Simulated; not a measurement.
# Cs2O4H6, PBE: a self-consistent calculation at fixed positions

Program: an electronic-structure code (development build), plane waves with its own PAW datasets. The cell is strained, with displaced atoms. It was generated, and needn't be a real material.

## Input

Lengths are in Å, energies in eV and positions fractional. Keys for the starting density, mixing and convergence are left out.

```yaml
crystal:
  lattice:
    - [-0.082065, 4.424775, -0.062388]
    - [4.371141, -0.082065, -0.005869]
    - [2.154897, 2.281475, -8.044319]
  atoms:
    - { symbol: Cs, position: [0.876162, 0.129136, 0.747024] }
    - { symbol: Cs, position: [0.122352, 0.87185, 0.252903] }
    - { symbol: O, position: [0.708433, 0.457294, 0.088602] }
    - { symbol: O, position: [0.450626, 0.706961, 0.587289] }
    - { symbol: O, position: [0.294724, 0.547376, 0.909621] }
    - { symbol: O, position: [0.539631, 0.290534, 0.412759] }
    - { symbol: H, position: [0.626982, 0.371539, 0.247945] }
    - { symbol: H, position: [0.377984, 0.619683, 0.75] }
    - { symbol: H, position: [0.503048, 0.501598, 0.000685] }
    - { symbol: H, position: [0.499739, 0.005036, 0.499133] }
    - { symbol: H, position: [0.99769, 0.499552, 0.000593] }
    - { symbol: H, position: [0.496393, 0.499097, 0.4988] }
kpoints:
  mp_grid: { grid: [4, 4, 3], shift: [0.5, 0.5, 0.0] }
magnetization:
  spin_polarized: false
scf:
  occupations: { method: fermi_dirac }
  lower_state_search: "off"
hamiltonian:
  pseudopotentials: { kind: paw }
  xc: pbe
basis:
  ecutwfc: 420
```

## Result

- Free energy: -13709.3862 eV per cell, -1142.4489 eV per atom (its zero depends on the PAW datasets)
- Energy extrapolated to zero smearing: -13709.3862 eV per cell
- Valence electrons: 48
- k-points at the start of the run: 24
- Spin: not polarised

Electrons near each atom are the smooth valence density's integral over a sphere (radii in Å: Cs 1.40, O 0.95, H 0.66). The spheres may overlap, only waves up to 11 Å⁻¹ are summed, and the values aren't ionic charges.

| Atom | Electrons |
|---|---|
| Cs 1 | 6.70 |
| Cs 2 | 6.70 |
| O 3 | 5.72 |
| O 4 | 5.72 |
| O 5 | 5.71 |
| O 6 | 5.73 |
| H 7 | 0.68 |
| H 8 | 0.69 |
| H 9 | 0.62 |
| H 10 | 0.69 |
| H 11 | 0.68 |
| H 12 | 0.67 |

Long-wave Fourier components of the smooth valence density, as its integral over the cell times exp(-iG·r), in electrons:

| h k l | d, Å | Re | Im |
|---|---|---|---|
| 0 0 1 | 8.008 | -0.36 | 0.06 |
| 1 0 1 | 4.293 | 8.52 | 0.29 |
| 1 0 0 | 4.232 | -8.29 | -0.25 |
| 0 1 1 | 4.218 | -8.47 | 0.04 |
| 0 1 0 | 4.211 | -8.42 | 0.07 |
| 0 0 2 | 4.004 | 1.33 | 0.04 |
| 1 0 2 | 3.453 | -4.88 | -0.24 |
| 0 1 2 | 3.387 | -4.87 | 0.12 |
| 0 1 -1 | 3.375 | -5.10 | 0.24 |
| 1 0 -1 | 3.359 | 4.67 | 0.37 |
| 1 -1 0 | 3.167 | -0.33 | -0.02 |
| 1 1 1 | 3.051 | 0.09 | -0.04 |
| 1 -1 1 | 2.963 | -16.3 | -0.17 |
| 1 -1 -1 | 2.928 | 16.2 | 0.10 |

This state isn't known to be the ground state.
